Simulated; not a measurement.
# BiAu, PBE: a self-consistent calculation at fixed positions

Program: an electronic-structure code (development build), plane waves with its own PAW datasets. The system is an isolated atom, molecule or cluster in a periodic box.

## Input

Lengths are in Å, energies in eV and positions fractional. Keys for the starting density, mixing and convergence are left out.

```yaml
crystal:
  lattice:
    - [6.864943, 0.0, 0.0]
    - [0.0, 7.043058, 0.0]
    - [0.0, 0.0, 12.850089]
  atoms:
    - { symbol: Bi, position: [0.06627, 0.069107, 0.482205] }
    - { symbol: Au, position: [0.113564, 0.167338, 0.201492] }
kpoints:
  mp_grid: { grid: [1, 1, 1], shift: [0.0, 0.0, 0.0] }
magnetization:
  spin_polarized: false
scf:
  occupations: { method: fermi_dirac }
  lower_state_search: "off"
hamiltonian:
  pseudopotentials: { kind: paw }
  xc: pbe
basis:
  ecutwfc: 420
```

## Result

- Free energy: -25540.5907 eV per cell, -12770.2953 eV per atom (its zero depends on the PAW datasets)
- Energy extrapolated to zero smearing: -25540.4481 eV per cell
- Valence electrons: 34
- k-points at the start of the run: 1
- Spin: not polarised

Electrons near each atom are the smooth valence density's integral over a sphere (radii in Å: Bi 1.40, Au 1.40). The spheres may overlap, only waves up to 11 Å⁻¹ are summed, and the values aren't ionic charges.

| Atom | Electrons |
|---|---|
| Bi 1 | 12.60 |
| Au 2 | 17.56 |

Long-wave Fourier components of the smooth valence density, as its integral over the cell times exp(-iG·r), in electrons:

| h k l | d, Å | Re | Im |
|---|---|---|---|
| 0 0 1 | 12.850 | -8.62 | -19.4 |
| 0 1 0 | 7.043 | 20.3 | -20.5 |
| 1 0 0 | 6.865 | 24.8 | -16.5 |
| 0 0 2 | 6.425 | -1.76 | -6.83 |
| 0 1 1 | 6.176 | -23.3 | -8.40 |
| 0 1 -1 | 6.176 | 5.83 | 10.2 |
| 1 0 1 | 6.055 | -18.5 | -11.7 |
| 1 0 -1 | 6.055 | 3.56 | 15.1 |
| 1 1 0 | 4.916 | 4.46 | -23.9 |
| 1 -1 0 | 4.916 | 26.1 | 5.40 |
| 0 1 2 | 4.747 | -3.09 | 4.39 |
| 0 1 -2 | 4.747 | 10.1 | 8.65 |
| 1 0 2 | 4.691 | -4.47 | -0.42 |
| 1 0 -2 | 4.691 | 5.01 | 8.32 |

This state isn't known to be the ground state.
